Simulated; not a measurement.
# HoRh3B, PBEsol +U: a self-consistent calculation at fixed positions

Program: an electronic-structure code (development build), plane waves with its own PAW datasets. The cell matches entry 1511183 of the Crystallography Open Database, at 1.016 times its volume per atom.

## Input

Lengths are in Å, energies in eV and positions fractional. Keys for the starting density, mixing and convergence are left out.

```yaml
crystal:
  lattice:
    - [4.17350272, 0.0, 0.0]
    - [0.0, 4.17350272, 0.0]
    - [0.0, 0.0, 4.17350272]
  atoms:
    - { symbol: Ho, position: [0.0, 0.0, 0.0], spin: 4.0 }
    - { symbol: Rh, position: [0.0, 0.5, 0.5], spin: -1.0 }
    - { symbol: Rh, position: [0.5, 0.0, 0.5], spin: -1.0 }
    - { symbol: Rh, position: [0.5, 0.5, 0.0], spin: -1.0 }
    - { symbol: B, position: [0.5, 0.5, 0.5] }
  symmetry: { detect: false, time_reversal: true }
kpoints:
  mp_grid: { grid: [4, 4, 4], shift: [0.0, 0.0, 0.0] }
magnetization:
  spin_polarized: true
scf:
  occupations: { method: methfessel_paxton, width: 0.1727 }
  lower_state_search: "off"
hamiltonian:
  pseudopotentials: { kind: paw }
  xc: pbesol
  hubbard:
    projectors: all-electron-ortho-atomic
    sites:
      - { species: Ho, l: f, u_eff: 5.48 }
      - { species: Rh, l: d, u_eff: 2.81 }
basis:
  ecutwfc: 420
```

## Result

- Free energy: -30374.1896 eV per cell, -6074.8379 eV per atom (its zero depends on the PAW datasets)
- Energy extrapolated to zero smearing: -30374.1901 eV per cell
- Valence electrons: 75
- k-points at the start of the run: 36
- Spin: collinear
- Total spin moment of the cell: about 3.9 μB

Electrons near each atom are the smooth valence density's integral over a sphere (radii in Å: Ho 1.40, Rh 1.40, B 1.15). The spheres may overlap, only waves up to 11 Å⁻¹ are summed, and the values aren't ionic charges. The spin moments are the program's own, from other spheres that don't overlap.

| Atom | Electrons | Spin moment, μB |
|---|---|---|
| Ho 1 | 18.85 | 4.02 |
| Rh 2 | 16.54 | -0.05 |
| Rh 3 | 16.54 | -0.05 |
| Rh 4 | 16.54 | -0.05 |
| B 5 | 3.41 | 0.01 |

Long-wave Fourier components of the smooth valence density, as its integral over the cell times exp(-iG·r), in electrons:

| h k l | d, Å | Re | Im |
|---|---|---|---|
| 0 0 1 | 4.173 | 0.92 | 0.00 |
| 0 1 0 | 4.173 | 0.92 | 0.00 |
| 1 0 0 | 4.173 | 0.92 | 0.00 |
| 0 1 1 | 2.951 | 3.88 | 0.00 |
| 0 1 -1 | 2.951 | 3.88 | 0.00 |
| 1 0 1 | 2.951 | 3.88 | 0.00 |
| 1 0 -1 | 2.951 | 3.88 | 0.00 |
| 1 1 0 | 2.951 | 3.88 | 0.00 |
| 1 -1 0 | 2.951 | 3.88 | 0.00 |
| 1 1 1 | 2.410 | 36.1 | 0.00 |
| 1 1 -1 | 2.410 | 36.1 | 0.00 |
| 1 -1 1 | 2.410 | 36.1 | 0.00 |
| 1 -1 -1 | 2.410 | 36.1 | 0.00 |
| 0 0 2 | 2.087 | 31.5 | 0.00 |

This state isn't known to be the ground state. An open f shell has many self-consistent states, and a run often ends in a higher one.
